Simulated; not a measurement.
# Ru3V, r2SCAN: a self-consistent calculation at fixed positions

Program: an electronic-structure code (development build), plane waves with its own PAW datasets. The cell is a known structure type with other elements put in, then strained and with its atoms displaced. It was generated, and needn't be a real material.

## Input

Lengths are in Å, energies in eV and positions fractional. Keys for the starting density, mixing and convergence are left out.

```yaml
crystal:
  lattice:
    - [3.765732, -0.030016, 0.044481]
    - [-0.030016, 3.77638, -0.003483]
    - [0.044481, -0.003483, 3.828357]
  atoms:
    - { symbol: Ru, position: [0.96975, 0.48601, 0.475335] }
    - { symbol: Ru, position: [0.482904, 0.00624, 0.49258] }
    - { symbol: Ru, position: [0.495374, 0.493502, 0.00916] }
    - { symbol: V, position: [0.004527, 0.974226, 0.996516] }
kpoints:
  mp_grid: { grid: [5, 5, 5], shift: [0.5, 0.5, 0.5] }
magnetization:
  spin_polarized: false
scf:
  occupations: { method: gaussian, width: 0.1381 }
  lower_state_search: "off"
hamiltonian:
  pseudopotentials: { kind: paw }
  xc: r2scan
basis:
  ecutwfc: 500
```

## Result

- Free energy: -20589.4872 eV per cell, -5147.3718 eV per atom (its zero depends on the PAW datasets)
- Energy extrapolated to zero smearing: -20589.4696 eV per cell
- Valence electrons: 61
- k-points at the start of the run: 63
- Spin: not polarised

Electrons near each atom are the smooth valence density's integral over a sphere (radii in Å: Ru 1.40, V 1.40). The spheres may overlap, only waves up to 11 Å⁻¹ are summed, and the values aren't ionic charges.

| Atom | Electrons |
|---|---|
| Ru 1 | 15.46 |
| Ru 2 | 15.44 |
| Ru 3 | 15.45 |
| V 4 | 12.48 |

Long-wave Fourier components of the smooth valence density, as its integral over the cell times exp(-iG·r), in electrons:

| h k l | d, Å | Re | Im |
|---|---|---|---|
| 0 0 1 | 3.828 | -1.75 | -2.80 |
| 0 1 0 | 3.776 | -1.94 | -0.36 |
| 1 0 0 | 3.765 | -1.99 | 0.32 |
| 1 0 1 | 2.716 | -0.67 | -1.44 |
| 0 1 -1 | 2.690 | -1.08 | 0.39 |
| 1 -1 0 | 2.687 | -1.06 | -3.73 |
| 0 1 1 | 2.686 | -1.44 | 3.58 |
| 1 0 -1 | 2.653 | -1.00 | -0.90 |
| 1 1 0 | 2.645 | -0.75 | -1.33 |
| 1 -1 1 | 2.218 | 26.1 | 1.48 |
| 1 1 1 | 2.192 | 25.4 | 4.58 |
| 1 -1 -1 | 2.181 | 25.7 | -0.69 |
| 1 1 -1 | 2.161 | 25.4 | 2.44 |
| 0 0 2 | 1.914 | 20.9 | 1.72 |

This state isn't known to be the ground state.
